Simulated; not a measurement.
# Ti4Re2Si4, PBE: a self-consistent calculation at fixed positions

Program: an electronic-structure code (development build), plane waves with its own PAW datasets. The cell is a known structure type with other elements put in, at an estimated volume. It was generated, and needn't be a real material.

## Input

Lengths are in Å, energies in eV and positions fractional. Keys for the starting density, mixing and convergence are left out.

```yaml
crystal:
  lattice:
    - [6.491599, 0.0, 0.0]
    - [0.0, 6.491599, 0.0]
    - [0.0, 0.0, 3.509954]
  atoms:
    - { symbol: Ti, position: [0.18, 0.68, 0.5] }
    - { symbol: Ti, position: [0.32, 0.18, 0.5] }
    - { symbol: Ti, position: [0.82, 0.32, 0.5] }
    - { symbol: Ti, position: [0.68, 0.82, 0.5] }
    - { symbol: Re, position: [0.0, 0.0, 0.0] }
    - { symbol: Re, position: [0.5, 0.5, 0.0] }
    - { symbol: Si, position: [0.389, 0.889, 0.0] }
    - { symbol: Si, position: [0.111, 0.389, 0.0] }
    - { symbol: Si, position: [0.611, 0.111, 0.0] }
    - { symbol: Si, position: [0.889, 0.611, 0.0] }
kpoints:
  mp_grid: { grid: [3, 3, 5], shift: [0.0, 0.0, 0.0] }
magnetization:
  spin_polarized: false
scf:
  occupations: { method: fermi_dirac, width: 0.018 }
  lower_state_search: "off"
hamiltonian:
  pseudopotentials: { kind: paw }
  xc: pbe
basis:
  ecutwfc: 420
```

## Result

- Free energy: -34283.4968 eV per cell, -3428.3497 eV per atom (its zero depends on the PAW datasets)
- Energy extrapolated to zero smearing: -34283.4932 eV per cell
- Valence electrons: 94
- k-points at the start of the run: 9
- Spin: not polarised

Electrons near each atom are the smooth valence density's integral over a sphere (radii in Å: Ti 1.40, Re 1.40, Si 1.40). The spheres may overlap, only waves up to 11 Å⁻¹ are summed, and the values aren't ionic charges.

| Atom | Electrons |
|---|---|
| Ti 1 | 11.08 |
| Ti 2 | 11.08 |
| Ti 3 | 11.08 |
| Ti 4 | 11.08 |
| Re 5 | 13.56 |
| Re 6 | 13.56 |
| Si 7 | 4.11 |
| Si 8 | 4.11 |
| Si 9 | 4.11 |
| Si 10 | 4.11 |

Long-wave Fourier components of the smooth valence density, as its integral over the cell times exp(-iG·r), in electrons:

| h k l | d, Å | Re | Im |
|---|---|---|---|
| 1 1 0 | 4.590 | 10.5 | 0.00 |
| 1 -1 0 | 4.590 | 10.5 | 0.00 |
| 0 0 1 | 3.510 | -7.32 | 0.00 |
| 0 2 0 | 3.246 | -0.90 | 0.00 |
| 2 0 0 | 3.246 | -0.90 | 0.00 |
| 1 2 0 | 2.903 | -17.3 | 0.00 |
| 1 -2 0 | 2.903 | 17.3 | 0.00 |
| 2 1 0 | 2.903 | 17.3 | 0.00 |
| 2 -1 0 | 2.903 | -17.3 | 0.00 |
| 1 1 1 | 2.788 | 17.9 | 0.00 |
| 1 1 -1 | 2.788 | 17.9 | 0.00 |
| 1 -1 1 | 2.788 | 17.9 | 0.00 |
| 1 -1 -1 | 2.788 | 17.9 | 0.00 |
| 0 2 1 | 2.383 | 27.4 | 0.00 |

This state isn't known to be the ground state.
